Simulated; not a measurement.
# AgNMn3, HSE06: a self-consistent calculation at fixed positions

Program: an electronic-structure code (development build), plane waves with its own PAW datasets. The cell is strained, with displaced atoms. It was generated, and needn't be a real material.

## Input

Lengths are in Å, energies in eV and positions fractional. Keys for the starting density, mixing and convergence are left out.

```yaml
crystal:
  lattice:
    - [4.13243, 0.070164, 0.039953]
    - [0.070164, 4.19636, -0.022903]
    - [0.039953, -0.022903, 4.098368]
  atoms:
    - { symbol: Ag, position: [0.942278, 0.015786, 0.992623] }
    - { symbol: "N", position: [0.512235, 0.50619, 0.481013] }
    - { symbol: Mn, position: [0.991052, 0.460589, 0.528479], spin: 4.5 }
    - { symbol: Mn, position: [0.492685, 0.961422, 0.466814], spin: 4.5 }
    - { symbol: Mn, position: [0.533504, 0.486614, 0.994022], spin: 4.5 }
kpoints:
  mp_grid: { grid: [2, 2, 2], shift: [0, 0, 0] }
magnetization:
  spin_polarized: true
scf:
  occupations: { method: gaussian, width: 0.0221 }
hamiltonian:
  pseudopotentials: { kind: paw }
  xc: hse06
basis:
  ecutwfc: 420
```

## Result

The hybrid ran on the mesh above. Its free energy and density were then corrected to a 4×4×5 mesh, by adding the change that a PBE run showed between the two meshes.

- Free energy: -19673.2214 eV per cell, -3934.6443 eV per atom (its zero depends on the PAW datasets)
- Valence electrons: 69
- k-points at the start of the run: 8
- Spin: collinear
- Total spin moment of the cell: about 3.8 μB

Electrons near each atom are the smooth valence density's integral over a sphere (radii in Å: Ag 1.40, N 1.02, Mn 1.40). The spheres may overlap, only waves up to 11 Å⁻¹ are summed, and the values aren't ionic charges. The spin moments are the program's own, from other spheres that don't overlap.

| Atom | Electrons | Spin moment, μB |
|---|---|---|
| Ag 1 | 18.24 | 0.04 |
| N 2 | 5.04 | -0.03 |
| Mn 3 | 14.36 | -3.74 |
| Mn 4 | 14.42 | 3.63 |
| Mn 5 | 14.46 | 3.72 |

Long-wave Fourier components of the smooth valence density, as its integral over the cell times exp(-iG·r), in electrons:

| h k l | d, Å | Re | Im |
|---|---|---|---|
| 0 1 0 | 4.194 | -1.00 | -2.43 |
| 1 0 0 | 4.130 | -1.72 | 8.37 |
| 0 0 1 | 4.098 | -0.50 | 0.32 |
| 1 1 0 | 2.994 | 6.06 | -4.48 |
| 0 1 -1 | 2.948 | 4.52 | 1.04 |
| 1 0 1 | 2.938 | 4.45 | 10.7 |
| 0 1 1 | 2.914 | 6.57 | -5.39 |
| 1 -1 0 | 2.894 | 4.13 | 6.36 |
| 1 0 -1 | 2.881 | 5.25 | 1.65 |
| 1 1 1 | 2.424 | 32.7 | 7.76 |
| 1 1 -1 | 2.410 | 32.9 | 6.28 |
| 1 -1 1 | 2.389 | 31.8 | -0.53 |
| 1 -1 -1 | 2.340 | 31.4 | -1.85 |
| 0 2 0 | 2.097 | 32.7 | 6.83 |

This state isn't known to be the ground state.
